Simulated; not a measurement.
# Sm2Mn4, PBE: a self-consistent calculation at fixed positions

Program: an electronic-structure code (development build), plane waves with its own PAW datasets. The cell is a known structure type with other elements put in, at an estimated volume. It was generated, and needn't be a real material.

## Input

Lengths are in Å, energies in eV and positions fractional. Keys for the starting density, mixing and convergence are left out.

```yaml
crystal:
  lattice:
    - [0.0, 3.89095, 3.89095]
    - [3.89095, 0.0, 3.89095]
    - [3.89095, 3.89095, 0.0]
  atoms:
    - { symbol: Sm, position: [0.0, 0.0, 0.0] }
    - { symbol: Sm, position: [0.25, 0.25, 0.25] }
    - { symbol: Mn, position: [0.625, 0.625, 0.625] }
    - { symbol: Mn, position: [0.125, 0.625, 0.625] }
    - { symbol: Mn, position: [0.625, 0.625, 0.125] }
    - { symbol: Mn, position: [0.625, 0.125, 0.625] }
kpoints:
  mp_grid: { grid: [4, 4, 4], shift: [0.0, 0.0, 0.0] }
magnetization:
  spin_polarized: false
scf:
  occupations: { method: gaussian, width: 0.1834 }
  lower_state_search: "off"
hamiltonian:
  pseudopotentials: { kind: paw }
  xc: pbe
basis:
  ecutwfc: 420
```

## Result

- Free energy: -32072.2081 eV per cell, -5345.3680 eV per atom (its zero depends on the PAW datasets)
- Energy extrapolated to zero smearing: -32071.7103 eV per cell
- Valence electrons: 92
- k-points at the start of the run: 8
- Spin: not polarised

Electrons near each atom are the smooth valence density's integral over a sphere (radii in Å: Sm 1.40, Mn 1.40). The spheres may overlap, only waves up to 11 Å⁻¹ are summed, and the values aren't ionic charges.

| Atom | Electrons |
|---|---|
| Sm 1 | 13.72 |
| Sm 2 | 13.72 |
| Mn 3 | 14.28 |
| Mn 4 | 14.28 |
| Mn 5 | 14.28 |
| Mn 6 | 14.28 |

Long-wave Fourier components of the smooth valence density, as the integral over the cell of the density times exp(-iG·r), in electrons:

| h k l | d, Å | Re | Im |
|---|---|---|---|
| 0 0 1 | 4.493 | -6.05 | 6.05 |
| 0 1 0 | 4.493 | -6.05 | 6.05 |
| 1 0 0 | 4.493 | -6.05 | 6.05 |
| 1 1 1 | 4.493 | -6.05 | -6.05 |
| 0 1 -1 | 2.751 | 15.7 | 0.00 |
| 1 0 -1 | 2.751 | 15.7 | 0.00 |
| 1 1 2 | 2.751 | 15.7 | 0.00 |
| 1 2 1 | 2.751 | 15.7 | 0.00 |
| 1 -1 0 | 2.751 | 15.7 | 0.00 |
| 2 1 1 | 2.751 | 15.7 | 0.00 |
| 0 2 1 | 2.346 | 18.7 | 18.7 |
| 1 2 2 | 2.346 | 18.7 | -18.7 |
| 2 0 1 | 2.346 | 18.7 | 18.7 |
| 2 1 2 | 2.346 | 18.7 | -18.7 |

This state isn't known to be the ground state. Spin polarisation was switched off, and a magnetic state may lie much lower.
